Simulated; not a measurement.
# Au4Pb2P3Ge, LDA: a self-consistent calculation at fixed positions

Program: an electronic-structure code (development build), plane waves with its own PAW datasets. The cell is a crystal's, with a point defect. It was generated, and needn't be a real material.

## Input

Lengths are in Å, energies in eV and positions fractional. Keys for the starting density, mixing and convergence are left out.

```yaml
crystal:
  lattice:
    - [3.271775, 0.000889, -0.000724]
    - [1.634326, -5.765523, -0.001678]
    - [0.00251, -0.002597, -11.331385]
  atoms:
    - { symbol: Au, position: [0.212306, 0.549721, 0.751903] }
    - { symbol: Au, position: [0.773786, 0.464501, 0.257072] }
    - { symbol: Au, position: [0.999614, 0.003501, 0.005083] }
    - { symbol: Au, position: [0.98071, 0.002701, 0.497492] }
    - { symbol: Pb, position: [0.474289, 0.048025, 0.74885] }
    - { symbol: Pb, position: [0.500157, 0.968516, 0.248926] }
    - { symbol: P, position: [0.191951, 0.588951, 0.956669] }
    - { symbol: Ge, position: [0.795798, 0.402003, 0.452173] }
    - { symbol: P, position: [0.823296, 0.386137, 0.044284] }
    - { symbol: P, position: [0.204376, 0.590968, 0.534434] }
kpoints:
  mp_grid: { grid: [6, 3, 2], shift: [0.0, 0.0, 0.0] }
magnetization:
  spin_polarized: false
scf:
  occupations: { method: cold, width: 0.1435 }
  lower_state_search: "off"
hamiltonian:
  pseudopotentials: { kind: paw }
  xc: lda
basis:
  ecutwfc: 420
```

## Result

- Free energy: -81058.2091 eV per cell, -8105.8209 eV per atom (its zero depends on the PAW datasets)
- Energy extrapolated to zero smearing: -81058.2095 eV per cell
- Valence electrons: 133
- k-points at the start of the run: 20
- Spin: not polarised

Electrons near each atom are the smooth valence density's integral over a sphere (radii in Å: Au 1.40, Pb 1.40, P 1.39, Ge 1.40). The spheres may overlap, only waves up to 11 Å⁻¹ are summed, and the values aren't ionic charges.

| Atom | Electrons |
|---|---|
| Au 1 | 17.92 |
| Au 2 | 18.01 |
| Au 3 | 17.94 |
| Au 4 | 17.92 |
| Pb 5 | 11.94 |
| Pb 6 | 11.95 |
| P 7 | 4.88 |
| Ge 8 | 13.87 |
| P 9 | 4.97 |
| P 10 | 4.99 |

Long-wave Fourier components of the smooth valence density, as its integral over the cell times exp(-iG·r), in electrons:

| h k l | d, Å | Re | Im |
|---|---|---|---|
| 0 0 1 | 11.331 | -9.20 | -3.90 |
| 0 1 0 | 5.766 | 4.06 | -5.98 |
| 0 0 2 | 5.666 | -2.84 | 6.40 |
| 0 1 1 | 5.140 | 0.86 | 6.10 |
| 0 1 -1 | 5.138 | 14.0 | 3.02 |
| 0 1 2 | 4.042 | 27.1 | -11.6 |
| 0 1 -2 | 4.040 | 21.6 | 1.50 |
| 0 0 3 | 3.777 | -4.09 | -9.06 |
| 0 1 3 | 3.160 | -1.16 | 5.47 |
| 0 1 -3 | 3.159 | 7.27 | -1.58 |
| 1 0 0 | 3.148 | 18.4 | 8.10 |
| 1 1 0 | 3.147 | 15.4 | -6.98 |
| 1 0 1 | 3.033 | 26.7 | -9.58 |
| 1 0 -1 | 3.033 | -30.1 | -9.15 |

This state isn't known to be the ground state.
